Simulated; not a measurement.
# La4S8Cu4, PBE: a self-consistent calculation at fixed positions

Program: an electronic-structure code (development build), plane waves with its own PAW datasets. The cell matches entry 7222564 of the Crystallography Open Database, at 1.015 times its volume per atom.

## Input

Lengths are in Å, energies in eV and positions fractional. Keys for the starting density, mixing and convergence are left out.

```yaml
crystal:
  lattice:
    - [6.651679, 0.0, 0.0]
    - [0.0, 7.346936, 0.0]
    - [-1.057147, 0.0, 6.879562]
  atoms:
    - { symbol: La, position: [0.80688, 0.05472, 0.19758] }
    - { symbol: La, position: [0.19312, 0.55472, 0.30242] }
    - { symbol: La, position: [0.19312, 0.94528, 0.80242] }
    - { symbol: La, position: [0.80688, 0.44528, 0.69758] }
    - { symbol: S, position: [0.4147, 0.6184, 0.7194] }
    - { symbol: S, position: [0.5853, 0.1184, 0.7806] }
    - { symbol: S, position: [0.5853, 0.3816, 0.2806] }
    - { symbol: S, position: [0.4147, 0.8816, 0.2194] }
    - { symbol: Cu, position: [0.4112, 0.15223, 0.4342] }
    - { symbol: Cu, position: [0.5888, 0.65223, 0.0658] }
    - { symbol: Cu, position: [0.5888, 0.84777, 0.5658] }
    - { symbol: Cu, position: [0.4112, 0.34777, 0.9342] }
    - { symbol: S, position: [0.0873, 0.2281, 0.5015] }
    - { symbol: S, position: [0.9127, 0.7281, 0.9985] }
    - { symbol: S, position: [0.9127, 0.7719, 0.4985] }
    - { symbol: S, position: [0.0873, 0.2719, 0.0015] }
kpoints:
  mp_grid: { grid: [3, 3, 3], shift: [0.0, 0.5, 0.5] }
magnetization:
  spin_polarized: false
scf:
  occupations: { method: fermi_dirac, width: 0.0342 }
  lower_state_search: "off"
hamiltonian:
  pseudopotentials: { kind: paw }
  xc: pbe
basis:
  ecutwfc: 420
```

## Result

- Free energy: -58741.0861 eV per cell, -3671.3179 eV per atom (its zero depends on the PAW datasets)
- Energy extrapolated to zero smearing: -58741.0861 eV per cell
- Valence electrons: 168
- k-points at the start of the run: 10
- Spin: not polarised

Electrons near each atom are the smooth valence density's integral over a sphere (radii in Å: La 1.40, S 1.32, Cu 1.40). The spheres may overlap, only waves up to 11 Å⁻¹ are summed, and the values aren't ionic charges.

| Atom | Electrons |
|---|---|
| La 1 | 8.17 |
| La 2 | 8.17 |
| La 3 | 8.17 |
| La 4 | 8.17 |
| S 5 | 5.41 |
| S 6 | 5.41 |
| S 7 | 5.41 |
| S 8 | 5.41 |
| Cu 9 | 18.56 |
| Cu 10 | 18.56 |
| Cu 11 | 18.56 |
| Cu 12 | 18.56 |
| S 13 | 5.43 |
| S 14 | 5.43 |
| S 15 | 5.43 |
| S 16 | 5.43 |

Long-wave Fourier components of the smooth valence density, as its integral over the cell times exp(-iG·r), in electrons:

| h k l | d, Å | Re | Im |
|---|---|---|---|
| 1 0 0 | 6.574 | -48.5 | 0.00 |
| 0 1 1 | 5.022 | -27.1 | 0.00 |
| 0 1 -1 | 5.022 | -27.1 | 0.00 |
| 1 1 0 | 4.899 | -23.6 | 0.00 |
| 1 -1 0 | 4.899 | 23.6 | 0.00 |
| 1 1 -1 | 4.223 | 21.2 | 0.00 |
| 1 -1 -1 | 4.223 | 21.2 | 0.00 |
| 1 1 1 | 3.793 | 32.7 | 0.00 |
| 1 -1 1 | 3.793 | 32.7 | 0.00 |
| 0 2 0 | 3.674 | -17.2 | 0.00 |
| 0 0 2 | 3.440 | 27.1 | 0.00 |
| 2 0 0 | 3.287 | 24.2 | 0.00 |
| 1 0 -2 | 3.258 | -50.9 | 0.00 |
| 0 2 1 | 3.240 | -21.9 | 0.00 |

This state isn't known to be the ground state.
